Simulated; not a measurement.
# BY, PBE: a self-consistent calculation at fixed positions

Program: an electronic-structure code (development build), plane waves with its own PAW datasets. The system is an isolated atom, molecule or cluster in a periodic box.

## Input

Lengths are in Å, energies in eV and positions fractional. Keys for the starting density, mixing and convergence are left out.

```yaml
crystal:
  lattice:
    - [11.170066, 0.0, 0.0]
    - [0.0, 11.170066, 0.0]
    - [0.0, 0.0, 11.170066]
  atoms:
    - { symbol: B, position: [0.5, 0.5, 0.400263985], spin: 0.5 }
    - { symbol: "Y", position: [0.5, 0.5, 0.599736015], spin: 0.5 }
kpoints:
  mp_grid: { grid: [1, 1, 1], shift: [0.0, 0.0, 0.0] }
magnetization:
  spin_polarized: true
scf:
  occupations: { method: fermi_dirac }
hamiltonian:
  pseudopotentials: { kind: paw }
  xc: pbe
basis:
  ecutwfc: 420
total_charge: -1
```

## Result

- Free energy: -3999.3185 eV per cell, -1999.6592 eV per atom (its zero depends on the PAW datasets)
- Energy extrapolated to zero smearing: -3999.3101 eV per cell
- Valence electrons: 15
- k-points at the start of the run: 1
- Spin: collinear
- Total spin moment of the cell: about 3.0 μB

Electrons near each atom are the smooth valence density's integral over a sphere (radii in Å: B 1.15, Y 1.40). The spheres may overlap, only waves up to 11 Å⁻¹ are summed, and the values aren't ionic charges. The spin moments are the program's own, from other spheres that don't overlap.

| Atom | Electrons | Spin moment, μB |
|---|---|---|
| B 1 | 2.31 | 0.83 |
| Y 2 | 8.90 | 0.33 |

Long-wave Fourier components of the smooth valence density, as its integral over the cell times exp(-iG·r), in electrons:

| h k l | d, Å | Re | Im |
|---|---|---|---|
| 0 0 1 | 11.170 | -10.9 | 4.28 |
| 0 1 0 | 11.170 | -13.6 | 0.00 |
| 1 0 0 | 11.170 | -13.6 | 0.00 |
| 0 1 1 | 7.898 | 10.1 | -3.86 |
| 0 1 -1 | 7.898 | 10.1 | 3.86 |
| 1 0 1 | 7.898 | 10.1 | -3.86 |
| 1 0 -1 | 7.898 | 10.1 | 3.86 |
| 1 1 0 | 7.898 | 12.5 | 0.00 |
| 1 -1 0 | 7.898 | 12.5 | 0.00 |
| 1 1 1 | 6.449 | -9.40 | 3.57 |
| 1 1 -1 | 6.449 | -9.40 | -3.57 |
| 1 -1 1 | 6.449 | -9.40 | 3.57 |
| 1 -1 -1 | 6.449 | -9.40 | -3.57 |
| 0 0 2 | 5.585 | 3.31 | -5.40 |

This state isn't known to be the ground state.
